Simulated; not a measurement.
# Ag4O4Rb4, r2SCAN: a self-consistent calculation at fixed positions

Program: an electronic-structure code (development build), plane waves with its own PAW datasets. The cell is a slab in vacuum. It was generated, and needn't be a real material.

## Input

Lengths are in Å, energies in eV and positions fractional. Keys for the starting density, mixing and convergence are left out.

```yaml
crystal:
  lattice:
    - [7.749702, 0.0, 0.0]
    - [-2.085742, -5.308782, 0.0]
    - [0.0, 0.0, 22.22770513]
  atoms:
    - { symbol: Ag, position: [0.240383, 0.613042, 0.61759435] }
    - { symbol: Ag, position: [0.005001, 0.936172, 0.38560126] }
    - { symbol: Ag, position: [0.68734, 0.345708, 0.61635476] }
    - { symbol: Ag, position: [0.996744, 0.456259, 0.5202531] }
    - { symbol: O, position: [0.293632, 0.604867, 0.52695596] }
    - { symbol: O, position: [0.285944, 0.078044, 0.38656578] }
    - { symbol: O, position: [0.683412, 0.784231, 0.38240565] }
    - { symbol: O, position: [0.723158, 0.283326, 0.52069096] }
    - { symbol: Rb, position: [0.658731, 0.80481, 0.51284164] }
    - { symbol: Rb, position: [0.289209, 0.086776, 0.51846683] }
    - { symbol: Rb, position: [0.324853, 0.594793, 0.39783529] }
    - { symbol: Rb, position: [0.685695, 0.268504, 0.39760809] }
kpoints:
  mp_grid: { grid: [3, 4, 1], shift: [0.5, 0.0, 0.0] }
magnetization:
  spin_polarized: false
scf:
  occupations: { method: methfessel_paxton, width: 0.1204 }
  lower_state_search: "off"
hamiltonian:
  pseudopotentials: { kind: paw }
  xc: r2scan
efield:
  axis: 3
  dipole_correction: true
basis:
  ecutwfc: 500
```

## Result

- Free energy: -45795.8481 eV per cell, -3816.3207 eV per atom (its zero depends on the PAW datasets)
- Energy extrapolated to zero smearing: -45795.8473 eV per cell
- Valence electrons: 136
- k-points at the start of the run: 7
- Spin: not polarised

Electrons near each atom are the smooth valence density's integral over a sphere (radii in Å: Ag 1.40, O 0.95, Rb 1.40). The spheres may overlap, only waves up to 11 Å⁻¹ are summed, and the values aren't ionic charges.

| Atom | Electrons |
|---|---|
| Ag 1 | 17.99 |
| Ag 2 | 18.01 |
| Ag 3 | 17.88 |
| Ag 4 | 18.20 |
| O 5 | 5.59 |
| O 6 | 5.51 |
| O 7 | 5.45 |
| O 8 | 5.59 |
| Rb 9 | 7.51 |
| Rb 10 | 7.49 |
| Rb 11 | 7.50 |
| Rb 12 | 7.48 |

Long-wave Fourier components of the smooth valence density, as the integral over the cell of the density times exp(-iG·r), in electrons:

| h k l | d, Å | Re | Im |
|---|---|---|---|
| 0 0 1 | 22.228 | -113 | 0.14 |
| 0 0 2 | 11.114 | 57.8 | -1.71 |
| 0 0 3 | 7.409 | 1.10 | 5.67 |
| 1 0 0 | 7.213 | 10.5 | -2.45 |
| 1 0 1 | 6.861 | -8.73 | -5.72 |
| 1 0 -1 | 6.861 | -10.9 | 9.49 |
| 1 0 2 | 6.050 | 6.47 | 9.84 |
| 1 0 -2 | 6.050 | 9.60 | -10.8 |
| 0 0 4 | 5.557 | -34.8 | -11.9 |
| 0 1 0 | 5.309 | -20.1 | -0.04 |
| 1 -1 0 | 5.300 | -23.1 | -1.49 |
| 1 0 3 | 5.168 | -4.80 | -7.31 |
| 1 0 -3 | 5.168 | -7.31 | 5.08 |
| 0 1 1 | 5.164 | 25.2 | -25.7 |

This state isn't known to be the ground state.
